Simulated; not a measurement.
# Ge6Yb10, PBEsol: a self-consistent calculation at fixed positions

Program: an electronic-structure code (development build), plane waves with its own PAW datasets. The cell matches entry 1533952 of the Crystallography Open Database, at 0.964 times its volume per atom.

## Input

Lengths are in Å, energies in eV and positions fractional. Keys for the starting density, mixing and convergence are left out.

```yaml
crystal:
  lattice:
    - [8.3100788, 0.0, 0.0]
    - [-4.1550394, 7.19673764, 0.0]
    - [0.0, 0.0, 6.39479973]
  symmetry: { detect: false, time_reversal: true }
  atoms:
    - { symbol: Ge, position: [0.6073, 0.0, 0.25] }
    - { symbol: Ge, position: [0.6073, 0.6073, 0.75] }
    - { symbol: Ge, position: [0.0, 0.6073, 0.25] }
    - { symbol: Ge, position: [0.3927, 0.0, 0.75] }
    - { symbol: Ge, position: [0.3927, 0.3927, 0.25] }
    - { symbol: Ge, position: [0.0, 0.3927, 0.75] }
    - { symbol: Yb, position: [0.3333, 0.6667, 0.0], spin: 1.0 }
    - { symbol: Yb, position: [0.6666, 0.3333, 0.5], spin: 1.0 }
    - { symbol: Yb, position: [0.6667, 0.3333, 0.0], spin: 1.0 }
    - { symbol: Yb, position: [0.3334, 0.6667, 0.5], spin: 1.0 }
    - { symbol: Yb, position: [0.252, 0.0, 0.25], spin: 1.0 }
    - { symbol: Yb, position: [0.252, 0.252, 0.75], spin: 1.0 }
    - { symbol: Yb, position: [0.0, 0.252, 0.25], spin: 1.0 }
    - { symbol: Yb, position: [0.748, 0.0, 0.75], spin: 1.0 }
    - { symbol: Yb, position: [0.748, 0.748, 0.25], spin: 1.0 }
    - { symbol: Yb, position: [0.0, 0.748, 0.75], spin: 1.0 }
kpoints:
  mp_grid: { grid: [3, 3, 3], shift: [0.0, 0.0, 0.5] }
magnetization:
  spin_polarized: true
scf:
  occupations: { method: fermi_dirac }
  lower_state_search: "off"
hamiltonian:
  pseudopotentials: { kind: paw }
  xc: pbesol
basis:
  ecutwfc: 420
```

## Result

- Free energy: -162297.2045 eV per cell, -10143.5753 eV per atom (its zero depends on the PAW datasets)
- Energy extrapolated to zero smearing: -162296.5262 eV per cell
- Valence electrons: 324
- k-points at the start of the run: 14
- Spin: collinear, with every site's spin moment under 0.01 μB

Electrons near each atom are the smooth valence density's integral over a sphere (radii in Å: Ge 1.40, Yb 1.40). The spheres may overlap, only waves up to 11 Å⁻¹ are summed, and the values aren't ionic charges.

| Atom | Electrons |
|---|---|
| Ge 1 | 13.06 |
| Ge 2 | 13.07 |
| Ge 3 | 13.07 |
| Ge 4 | 13.06 |
| Ge 5 | 13.07 |
| Ge 6 | 13.07 |
| Yb 7 | 22.14 |
| Yb 8 | 22.14 |
| Yb 9 | 22.14 |
| Yb 10 | 22.14 |
| Yb 11 | 22.02 |
| Yb 12 | 22.02 |
| Yb 13 | 22.02 |
| Yb 14 | 22.02 |
| Yb 15 | 22.02 |
| Yb 16 | 22.02 |

Long-wave Fourier components of the smooth valence density, as its integral over the cell times exp(-iG·r), in electrons:

| h k l | d, Å | Re | Im |
|---|---|---|---|
| 1 0 0 | 7.197 | -15.9 | 0.00 |
| 1 -1 0 | 7.197 | -15.9 | 0.00 |
| 0 1 0 | 7.197 | -15.8 | 0.00 |
| 1 0 1 | 4.780 | 0.02 | 0.00 |
| 1 0 -1 | 4.780 | 0.02 | 0.00 |
| 1 -1 1 | 4.780 | -0.02 | 0.00 |
| 1 -1 -1 | 4.780 | -0.02 | 0.00 |
| 2 -1 0 | 4.155 | 6.82 | 0.00 |
| 1 1 0 | 4.155 | 6.82 | 0.00 |
| 1 -2 0 | 4.155 | 6.82 | 0.00 |
| 2 0 0 | 3.598 | -41.6 | 0.00 |
| 2 -2 0 | 3.598 | -41.6 | 0.00 |
| 0 2 0 | 3.598 | -41.6 | 0.00 |
| 2 -1 1 | 3.484 | 25.0 | 0.00 |

This state isn't known to be the ground state.
